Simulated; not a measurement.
# Cl6Tb2, a composed functional: a self-consistent calculation at fixed positions

Program: an electronic-structure code (development build), plane waves with its own PAW datasets. The cell is a known structure type with other elements put in, then strained and with its atoms displaced. It was generated, and needn't be a real material.

## Input

Lengths are in Å, energies in eV and positions fractional. Keys for the starting density, mixing and convergence are left out.

```yaml
crystal:
  lattice:
    - [7.373442, 0.004674, 0.005564]
    - [-3.682673, 6.365628, 0.016303]
    - [0.003176, 0.01258, 4.203034]
  atoms:
    - { symbol: Cl, position: [0.387079, 0.312862, 0.282031] }
    - { symbol: Cl, position: [0.101533, 0.38775, 0.808446] }
    - { symbol: Cl, position: [0.698473, 0.081784, 0.268748] }
    - { symbol: Cl, position: [0.663282, 0.747041, 0.753674] }
    - { symbol: Cl, position: [0.922877, 0.592835, 0.256581] }
    - { symbol: Cl, position: [0.313387, 0.906772, 0.742128] }
    - { symbol: Tb, position: [0.347775, 0.668711, 0.220896] }
    - { symbol: Tb, position: [0.625861, 0.340519, 0.736254] }
kpoints:
  mp_grid: { grid: [3, 3, 4], shift: [0.5, 0.5, 0.5] }
magnetization:
  spin_polarized: false
scf:
  occupations: { method: fermi_dirac, width: 0.0151 }
  lower_state_search: "off"
hamiltonian:
  pseudopotentials: { kind: paw }
  xc: { exchange: slater, correlation: none }
basis:
  ecutwfc: 420
```

## Result

- Free energy: -25164.0672 eV per cell, -3145.5084 eV per atom (its zero depends on the PAW datasets)
- Energy extrapolated to zero smearing: -25164.0049 eV per cell
- Valence electrons: 80
- k-points at the start of the run: 18
- Spin: not polarised

Electrons near each atom are the smooth valence density's integral over a sphere (radii in Å: Cl 1.28, Tb 1.40). The spheres may overlap, only waves up to 11 Å⁻¹ are summed, and the values aren't ionic charges.

| Atom | Electrons |
|---|---|
| Cl 1 | 6.22 |
| Cl 2 | 6.13 |
| Cl 3 | 6.11 |
| Cl 4 | 6.11 |
| Cl 5 | 6.12 |
| Cl 6 | 6.16 |
| Tb 7 | 16.70 |
| Tb 8 | 16.69 |

Long-wave Fourier components of the smooth valence density, as its integral over the cell times exp(-iG·r), in electrons:

| h k l | d, Å | Re | Im |
|---|---|---|---|
| 1 0 0 | 6.385 | -22.7 | -1.10 |
| 1 -1 0 | 6.378 | -13.8 | 0.44 |
| 0 1 0 | 6.368 | -18.6 | 0.78 |
| 0 0 1 | 4.203 | 1.23 | -0.02 |
| 2 -1 0 | 3.687 | 15.3 | 5.76 |
| 1 1 0 | 3.681 | 13.9 | 3.37 |
| 1 -2 0 | 3.677 | 16.9 | 5.55 |
| 1 0 1 | 3.518 | -12.1 | -5.03 |
| 0 1 1 | 3.518 | 12.4 | 4.10 |
| 1 -1 -1 | 3.512 | -18.6 | 1.73 |
| 1 -1 1 | 3.507 | 16.3 | 8.42 |
| 1 0 -1 | 3.504 | 14.8 | -1.71 |
| 0 1 -1 | 3.498 | -16.0 | 1.78 |
| 2 0 0 | 3.192 | -7.55 | -0.48 |

This state isn't known to be the ground state.
